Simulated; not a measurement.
# Pd4Nd4Mg2, PBEsol: a self-consistent calculation at fixed positions

Program: an electronic-structure code (development build), plane waves with its own PAW datasets. The cell is a known structure type with other elements put in, then strained and with its atoms displaced. It was generated, and needn't be a real material.

## Input

Lengths are in Å, energies in eV and positions fractional. Keys for the starting density, mixing and convergence are left out.

```yaml
crystal:
  lattice:
    - [7.476077, 0.01683, 0.054024]
    - [0.01683, 7.579682, -0.055362]
    - [0.026657, -0.027317, 3.748862]
  atoms:
    - { symbol: Pd, position: [0.369086, 0.874282, 0.005565] }
    - { symbol: Pd, position: [0.12388, 0.376502, 0.007219] }
    - { symbol: Pd, position: [0.646512, 0.127568, 0.007687] }
    - { symbol: Pd, position: [0.90456, 0.593952, 0.937548] }
    - { symbol: Nd, position: [0.183726, 0.675046, 0.467285] }
    - { symbol: Nd, position: [0.328222, 0.174606, 0.489759] }
    - { symbol: Nd, position: [0.841667, 0.299139, 0.521022] }
    - { symbol: Nd, position: [0.664485, 0.847089, 0.505471] }
    - { symbol: Mg, position: [0.009596, 0.982942, 0.040811] }
    - { symbol: Mg, position: [0.462323, 0.526719, 0.982505] }
kpoints:
  mp_grid: { grid: [3, 3, 5], shift: [0.0, 0.0, 0.0] }
magnetization:
  spin_polarized: false
scf:
  occupations: { method: fermi_dirac, width: 0.0288 }
  lower_state_search: "off"
hamiltonian:
  pseudopotentials: { kind: paw }
  xc: pbesol
basis:
  ecutwfc: 420
```

## Result

- Free energy: -60391.2684 eV per cell, -6039.1268 eV per atom (its zero depends on the PAW datasets)
- Energy extrapolated to zero smearing: -60391.1376 eV per cell
- Valence electrons: 148
- k-points at the start of the run: 23
- Spin: not polarised

Electrons near each atom are the smooth valence density's integral over a sphere (radii in Å: Pd 1.40, Nd 1.40, Mg 1.40). The spheres may overlap, only waves up to 11 Å⁻¹ are summed, and the values aren't ionic charges.

| Atom | Electrons |
|---|---|
| Pd 1 | 17.53 |
| Pd 2 | 17.64 |
| Pd 3 | 17.51 |
| Pd 4 | 17.52 |
| Nd 5 | 11.75 |
| Nd 6 | 11.64 |
| Nd 7 | 11.73 |
| Nd 8 | 11.63 |
| Mg 9 | 9.05 |
| Mg 10 | 9.05 |

Long-wave Fourier components of the smooth valence density, as its integral over the cell times exp(-iG·r), in electrons:

| h k l | d, Å | Re | Im |
|---|---|---|---|
| 0 1 0 | 7.579 | 0.97 | -1.59 |
| 1 0 0 | 7.475 | 4.04 | -5.20 |
| 1 1 0 | 5.335 | -18.5 | 1.73 |
| 1 -1 0 | 5.310 | -30.9 | 8.80 |
| 0 2 0 | 3.789 | 0.29 | -0.80 |
| 0 0 1 | 3.748 | 35.3 | 1.45 |
| 2 0 0 | 3.738 | -2.43 | 3.26 |
| 1 2 0 | 3.386 | 17.0 | 2.34 |
| 0 1 -1 | 3.380 | -1.78 | 7.37 |
| 1 -2 0 | 3.374 | -10.6 | -0.75 |
| 1 0 1 | 3.370 | -3.04 | -1.42 |
| 2 1 0 | 3.358 | -18.2 | 0.17 |
| 2 -1 0 | 3.346 | 4.43 | -10.4 |
| 0 1 1 | 3.341 | -4.77 | -6.08 |

This state isn't known to be the ground state.
